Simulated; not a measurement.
# Rh2Fe6, PBE: a self-consistent calculation at fixed positions

Program: an electronic-structure code (development build), plane waves with its own PAW datasets. The cell is a known structure type with other elements put in, then strained and with its atoms displaced. It was generated, and needn't be a real material.

## Input

Lengths are in Å, energies in eV and positions fractional. Keys for the starting density, mixing and convergence are left out.

```yaml
crystal:
  lattice:
    - [4.525492, 0.000926, -0.000661]
    - [0.000926, 4.529716, -0.000969]
    - [-0.000661, -0.000969, 4.521814]
  atoms:
    - { symbol: Rh, position: [0.049997, 0.036296, 0.987126] }
    - { symbol: Rh, position: [0.507549, 0.462676, 0.483764] }
    - { symbol: Fe, position: [0.287313, 0.049659, 0.494701] }
    - { symbol: Fe, position: [0.506997, 0.717297, 0.991477] }
    - { symbol: Fe, position: [0.782792, 0.887874, 0.555506] }
    - { symbol: Fe, position: [0.520253, 0.20465, 0.995908] }
    - { symbol: Fe, position: [0.070108, 0.531402, 0.687095] }
    - { symbol: Fe, position: [0.978643, 0.569121, 0.248203] }
kpoints:
  mp_grid: { grid: [4, 4, 4], shift: [0.5, 0.0, 0.0] }
magnetization:
  spin_polarized: false
scf:
  occupations: { method: fermi_dirac }
  lower_state_search: "off"
hamiltonian:
  pseudopotentials: { kind: paw }
  xc: pbe
basis:
  ecutwfc: 420
```

## Result

- Free energy: -39683.6294 eV per cell, -4960.4537 eV per atom (its zero depends on the PAW datasets)
- Energy extrapolated to zero smearing: -39683.3512 eV per cell
- Valence electrons: 130
- k-points at the start of the run: 32
- Spin: not polarised

Electrons near each atom are the smooth valence density's integral over a sphere (radii in Å: Rh 1.40, Fe 1.40). The spheres may overlap, only waves up to 11 Å⁻¹ are summed, and the values aren't ionic charges.

| Atom | Electrons |
|---|---|
| Rh 1 | 16.69 |
| Rh 2 | 17.01 |
| Fe 3 | 16.45 |
| Fe 4 | 16.19 |
| Fe 5 | 16.52 |
| Fe 6 | 16.33 |
| Fe 7 | 16.70 |
| Fe 8 | 16.48 |

Long-wave Fourier components of the smooth valence density, as its integral over the cell times exp(-iG·r), in electrons:

| h k l | d, Å | Re | Im |
|---|---|---|---|
| 0 1 0 | 4.530 | -1.28 | 7.07 |
| 1 0 0 | 4.526 | -2.32 | -5.16 |
| 0 0 1 | 4.522 | -4.27 | 3.95 |
| 1 1 0 | 3.202 | -12.0 | 7.16 |
| 0 1 -1 | 3.201 | 7.62 | -8.86 |
| 1 -1 0 | 3.201 | 8.97 | -11.6 |
| 0 1 1 | 3.200 | 7.01 | 0.56 |
| 1 0 -1 | 3.199 | -7.52 | 0.48 |
| 1 0 1 | 3.198 | -3.18 | 0.76 |
| 1 1 -1 | 2.614 | 17.4 | -9.11 |
| 1 -1 1 | 2.613 | -17.0 | 7.84 |
| 1 1 1 | 2.613 | 6.96 | -8.16 |
| 1 -1 -1 | 2.612 | 5.00 | 3.57 |
| 0 2 0 | 2.265 | 21.4 | -15.7 |

This state isn't known to be the ground state.
